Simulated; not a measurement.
# N2Te4S3Fe2Si2Ce, PBE: a self-consistent calculation at fixed positions

Program: an electronic-structure code (development build), plane waves with its own PAW datasets. The cell is a stack of two films. It was generated, and needn't be a real material.

## Input

Lengths are in Å, energies in eV and positions fractional. Keys for the starting density, mixing and convergence are left out.

```yaml
crystal:
  lattice:
    - [6.460318, -0.059359, 0.139577]
    - [0.622111, -4.095222, -0.064214]
    - [0.284246, 0.248206, 12.52255]
  atoms:
    - { symbol: "N", position: [0.864275, 0.217026, 0.573154] }
    - { symbol: "N", position: [0.021136, 0.121667, 0.098262] }
    - { symbol: Te, position: [0.654588, 0.264528, 0.406576] }
    - { symbol: Te, position: [0.194426, 0.053693, 0.235764] }
    - { symbol: S, position: [0.491768, 0.510466, 0.175166] }
    - { symbol: S, position: [0.389877, 0.896853, 0.478276] }
    - { symbol: S, position: [0.920958, 0.686968, 0.301664] }
    - { symbol: Te, position: [0.780992, 0.703485, 0.107024] }
    - { symbol: Te, position: [0.039943, 0.593861, 0.563422] }
    - { symbol: Fe, position: [0.386958, 0.451544, 0.910164] }
    - { symbol: Fe, position: [0.40767, 0.004147, 0.802244] }
    - { symbol: Si, position: [0.125778, 0.486319, 0.769734] }
    - { symbol: Si, position: [0.64695, 0.394286, 0.758117] }
    - { symbol: Ce, position: [0.920938, 0.914677, 0.900763] }
kpoints:
  mp_grid: { grid: [3, 5, 2], shift: [0.0, 0.0, 0.5] }
magnetization:
  spin_polarized: false
scf:
  occupations: { method: fermi_dirac }
  lower_state_search: "off"
hamiltonian:
  pseudopotentials: { kind: paw }
  xc: pbe
basis:
  ecutwfc: 420
```

## Result

- Free energy: -48191.6931 eV per cell, -3442.2638 eV per atom (its zero depends on the PAW datasets)
- Energy extrapolated to zero smearing: -48191.3797 eV per cell
- Valence electrons: 144
- k-points at the start of the run: 15
- Spin: not polarised

Electrons near each atom are the smooth valence density's integral over a sphere (radii in Å: N 1.02, Te 1.40, S 1.32, Fe 1.40, Si 1.40, Ce 1.40). The spheres may overlap, only waves up to 11 Å⁻¹ are summed, and the values aren't ionic charges.

| Atom | Electrons |
|---|---|
| N 1 | 4.52 |
| N 2 | 4.59 |
| Te 3 | 13.80 |
| Te 4 | 13.97 |
| S 5 | 5.32 |
| S 6 | 5.08 |
| S 7 | 5.21 |
| Te 8 | 14.14 |
| Te 9 | 14.02 |
| Fe 10 | 15.44 |
| Fe 11 | 15.52 |
| Si 12 | 3.33 |
| Si 13 | 3.00 |
| Ce 14 | 9.39 |

Long-wave Fourier components of the smooth valence density, as its integral over the cell times exp(-iG·r), in electrons:

| h k l | d, Å | Re | Im |
|---|---|---|---|
| 0 0 1 | 12.506 | 9.14 | -2.24 |
| 1 0 0 | 6.372 | 1.24 | -2.59 |
| 0 0 2 | 6.253 | -1.49 | 11.4 |
| 1 0 1 | 5.795 | 3.92 | -15.3 |
| 1 0 -1 | 5.567 | -21.2 | 4.37 |
| 1 0 2 | 4.579 | 17.1 | -12.6 |
| 1 0 -2 | 4.356 | -1.00 | 44.9 |
| 0 0 3 | 4.169 | -32.3 | 9.97 |
| 0 1 0 | 4.087 | 1.48 | -0.60 |
| 0 1 -1 | 3.930 | 3.46 | 12.1 |
| 0 1 1 | 3.841 | 3.26 | 5.84 |
| 1 1 0 | 3.722 | -3.52 | 5.46 |
| 1 1 -1 | 3.574 | 11.1 | 5.69 |
| 1 0 3 | 3.571 | 34.7 | 29.1 |

This state isn't known to be the ground state.
